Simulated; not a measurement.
# IrLa2In8, a composed functional: a self-consistent calculation at fixed positions

Program: an electronic-structure code (development build), plane waves with its own PAW datasets. The cell is a slab in vacuum. It was generated, and needn't be a real material.

## Input

Lengths are in Å, energies in eV and positions fractional. Keys for the starting density, mixing and convergence are left out.

```yaml
crystal:
  lattice:
    - [12.513391, 0.0, 0.0]
    - [0.087787, 4.72531, 0.0]
    - [0.0, 0.0, 19.92409838]
  atoms:
    - { symbol: Ir, position: [0.489165, 0.925194, 0.56070682] }
    - { symbol: La, position: [0.800887, 0.008694, 0.5630799] }
    - { symbol: La, position: [0.205511, 0.999562, 0.57338095] }
    - { symbol: In, position: [0.965813, 0.501105, 0.56634668] }
    - { symbol: In, position: [0.991264, 0.924337, 0.42859999] }
    - { symbol: In, position: [0.615338, 0.98074, 0.43212007] }
    - { symbol: In, position: [0.605005, 0.469235, 0.54587587] }
    - { symbol: In, position: [0.399297, 0.889281, 0.42661905] }
    - { symbol: In, position: [0.41651, 0.485972, 0.54562089] }
    - { symbol: In, position: [0.824153, 0.494567, 0.4399908] }
    - { symbol: In, position: [0.189014, 0.517149, 0.44479252] }
kpoints:
  mp_grid: { grid: [2, 4, 1], shift: [0.5, 0.0, 0.0] }
magnetization:
  spin_polarized: false
scf:
  occupations: { method: fermi_dirac }
  lower_state_search: "off"
hamiltonian:
  pseudopotentials: { kind: paw }
  xc:
    exchange: { pbe: { weight: 1.0, kappa: 0.552, mu: 0.1402 } }
    correlation: lda
efield:
  axis: 3
  dipole_correction: true
  amplitude: 0.136
basis:
  ecutwfc: 420
```

## Result

- Free energy: -69017.5304 eV per cell, -6274.3209 eV per atom (its zero depends on the PAW datasets)
- Energy extrapolated to zero smearing: -69017.3293 eV per cell
- Valence electrons: 143
- k-points at the start of the run: 4
- Spin: not polarised

Electrons near each atom are the smooth valence density's integral over a sphere (radii in Å: Ir 1.40, La 1.40, In 1.40). The spheres may overlap, only waves up to 11 Å⁻¹ are summed, and the values aren't ionic charges.

| Atom | Electrons |
|---|---|
| Ir 1 | 16.08 |
| La 2 | 8.22 |
| La 3 | 8.11 |
| In 4 | 11.49 |
| In 5 | 11.36 |
| In 6 | 11.42 |
| In 7 | 11.75 |
| In 8 | 11.42 |
| In 9 | 11.98 |
| In 10 | 11.42 |
| In 11 | 11.36 |

Long-wave Fourier components of the smooth valence density, as its integral over the cell times exp(-iG·r), in electrons:

| h k l | d, Å | Re | Im |
|---|---|---|---|
| 0 0 1 | 19.924 | -130 | 1.83 |
| 1 0 0 | 12.511 | -15.6 | 4.04 |
| 1 0 1 | 10.595 | 15.1 | -9.20 |
| 1 0 -1 | 10.595 | 14.9 | 1.42 |
| 0 0 2 | 9.962 | 94.8 | -3.57 |
| 1 0 2 | 7.793 | -13.2 | 13.7 |
| 1 0 -2 | 7.793 | -13.3 | -6.91 |
| 0 0 3 | 6.641 | -48.3 | 5.24 |
| 2 0 0 | 6.256 | 21.1 | 8.26 |
| 2 0 1 | 5.968 | -20.2 | -2.34 |
| 2 0 -1 | 5.968 | -18.2 | -12.3 |
| 1 0 3 | 5.866 | 9.90 | -17.1 |
| 1 0 -3 | 5.866 | 10.9 | 12.0 |
| 2 0 2 | 5.298 | 15.9 | -4.93 |

This state isn't known to be the ground state.
